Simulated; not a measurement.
# BiNaF6, r2SCAN: a self-consistent calculation at fixed positions

Program: an electronic-structure code (development build), plane waves with its own PAW datasets. The cell matches entry 1527497 of the Crystallography Open Database, at 0.971 times its volume per atom.

## Input

Lengths are in Å, energies in eV and positions fractional. Keys for the starting density, mixing and convergence are left out.

```yaml
crystal:
  lattice:
    - [2.70751188, 1.56318704, 5.00437126]
    - [-2.70751188, 1.56318704, 5.00437126]
    - [0.0, -3.12636417, 5.00437126]
  atoms:
    - { symbol: Bi, position: [0.0, 0.0, 0.0] }
    - { symbol: Na, position: [0.5, 0.5, 0.5] }
    - { symbol: F, position: [0.399, 0.815, 0.026] }
    - { symbol: F, position: [0.026, 0.399, 0.815] }
    - { symbol: F, position: [0.815, 0.026, 0.399] }
    - { symbol: F, position: [0.601, 0.185, 0.974] }
    - { symbol: F, position: [0.974, 0.601, 0.185] }
    - { symbol: F, position: [0.185, 0.974, 0.601] }
kpoints:
  mp_grid: { grid: [4, 4, 4], shift: [0.0, 0.0, 0.0] }
magnetization:
  spin_polarized: false
scf:
  occupations: { method: gaussian, width: 0.059 }
  lower_state_search: "off"
hamiltonian:
  pseudopotentials: { kind: paw }
  xc: r2scan
total_charge: -2
basis:
  ecutwfc: 500
```

## Result

- Free energy: -18750.8161 eV per cell, -2343.8520 eV per atom (its zero depends on the PAW datasets)
- Energy extrapolated to zero smearing: -18750.8161 eV per cell
- Valence electrons: 68
- k-points at the start of the run: 14
- Spin: not polarised

Electrons near each atom are the smooth valence density's integral over a sphere (radii in Å: Bi 1.40, Na 1.40, F 0.96). The spheres may overlap, only waves up to 11 Å⁻¹ are summed, and the values aren't ionic charges.

| Atom | Electrons |
|---|---|
| Bi 1 | 13.73 |
| Na 2 | 8.23 |
| F 3 | 6.83 |
| F 4 | 6.83 |
| F 5 | 6.83 |
| F 6 | 6.83 |
| F 7 | 6.83 |
| F 8 | 6.83 |

Long-wave Fourier components of the smooth valence density, as its integral over the cell times exp(-iG·r), in electrons:

| h k l | d, Å | Re | Im |
|---|---|---|---|
| 1 1 1 | 5.004 | 6.04 | 0.00 |
| 0 0 1 | 4.476 | 10.6 | 0.00 |
| 0 1 0 | 4.476 | 10.6 | 0.00 |
| 1 0 0 | 4.476 | 10.6 | 0.00 |
| 1 1 0 | 3.977 | 15.6 | 0.00 |
| 0 1 1 | 3.977 | 15.6 | 0.00 |
| 1 0 1 | 3.977 | 15.6 | 0.00 |
| 1 2 1 | 2.930 | 16.5 | 0.00 |
| 2 1 1 | 2.930 | 16.5 | 0.00 |
| 1 1 2 | 2.930 | 16.5 | 0.00 |
| 0 1 -1 | 2.708 | -0.38 | 0.00 |
| 1 0 -1 | 2.708 | -0.38 | 0.00 |
| 1 -1 0 | 2.708 | -0.38 | 0.00 |
| 1 2 2 | 2.529 | -5.59 | 0.00 |

This state isn't known to be the ground state.
